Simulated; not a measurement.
# Mo3As3Ti3, a composed functional: a self-consistent calculation at fixed positions

Program: an electronic-structure code (development build), plane waves with its own PAW datasets. The cell is disordered. It was generated, and needn't be a real material.

## Input

Lengths are in Å, energies in eV and positions fractional. Keys for the starting density, mixing and convergence are left out.

```yaml
crystal:
  lattice:
    - [4.72086, 0.402664, -0.309089]
    - [-0.879468, 5.148434, 0.165261]
    - [-0.379305, 0.398628, 6.165296]
  atoms:
    - { symbol: Mo, position: [0.322944, 0.646112, 0.535912] }
    - { symbol: Mo, position: [0.654059, 0.423949, 0.912103] }
    - { symbol: Mo, position: [0.192634, 0.112146, 0.637399] }
    - { symbol: As, position: [0.905698, 0.778055, 0.250833] }
    - { symbol: As, position: [0.019619, 0.361373, 0.291754] }
    - { symbol: Ti, position: [0.716662, 0.940292, 0.829013] }
    - { symbol: Ti, position: [0.214167, 0.704425, 0.961539] }
    - { symbol: Ti, position: [0.558583, 0.10174, 0.336432] }
    - { symbol: As, position: [0.174938, 0.16956, 0.023665] }
kpoints:
  mp_grid: { grid: [4, 4, 3], shift: [0.0, 0.5, 0.0] }
magnetization:
  spin_polarized: false
scf:
  occupations: { method: fermi_dirac, width: 0.0197 }
  lower_state_search: "off"
hamiltonian:
  pseudopotentials: { kind: paw }
  xc: { exchange: { b88: 0.3, pbe: 0.7 }, correlation: lyp }
basis:
  ecutwfc: 420
```

## Result

- Free energy: -36955.0709 eV per cell, -4106.1190 eV per atom (its zero depends on the PAW datasets)
- Energy extrapolated to zero smearing: -36955.0651 eV per cell
- Valence electrons: 123
- k-points at the start of the run: 24
- Spin: not polarised

Electrons near each atom are the smooth valence density's integral over a sphere (radii in Å: Mo 1.40, As 1.40, Ti 1.40). The spheres may overlap, only waves up to 11 Å⁻¹ are summed, and the values aren't ionic charges.

| Atom | Electrons |
|---|---|
| Mo 1 | 12.76 |
| Mo 2 | 12.73 |
| Mo 3 | 12.92 |
| As 4 | 14.48 |
| As 5 | 14.91 |
| Ti 6 | 11.18 |
| Ti 7 | 11.24 |
| Ti 8 | 11.09 |
| As 9 | 14.80 |

Long-wave Fourier components of the smooth valence density, as its integral over the cell times exp(-iG·r), in electrons:

| h k l | d, Å | Re | Im |
|---|---|---|---|
| 0 0 1 | 6.117 | 10.1 | -7.39 |
| 0 1 0 | 5.182 | 6.40 | -4.65 |
| 1 0 0 | 4.701 | 12.5 | -13.1 |
| 0 1 1 | 4.155 | -3.89 | 2.06 |
| 1 0 -1 | 3.947 | -0.82 | 22.6 |
| 0 1 -1 | 3.779 | 1.55 | -7.19 |
| 1 -1 0 | 3.618 | 2.95 | 2.06 |
| 1 0 1 | 3.540 | 9.64 | -11.5 |
| 1 1 0 | 3.360 | -6.82 | 0.35 |
| 1 -1 -1 | 3.347 | 10.8 | -17.4 |
| 0 0 2 | 3.058 | -0.81 | 14.4 |
| 1 1 -1 | 2.968 | -4.62 | -19.6 |
| 1 -1 1 | 2.924 | 6.40 | -1.37 |
| 1 1 1 | 2.923 | 10.2 | 13.3 |

This state isn't known to be the ground state.
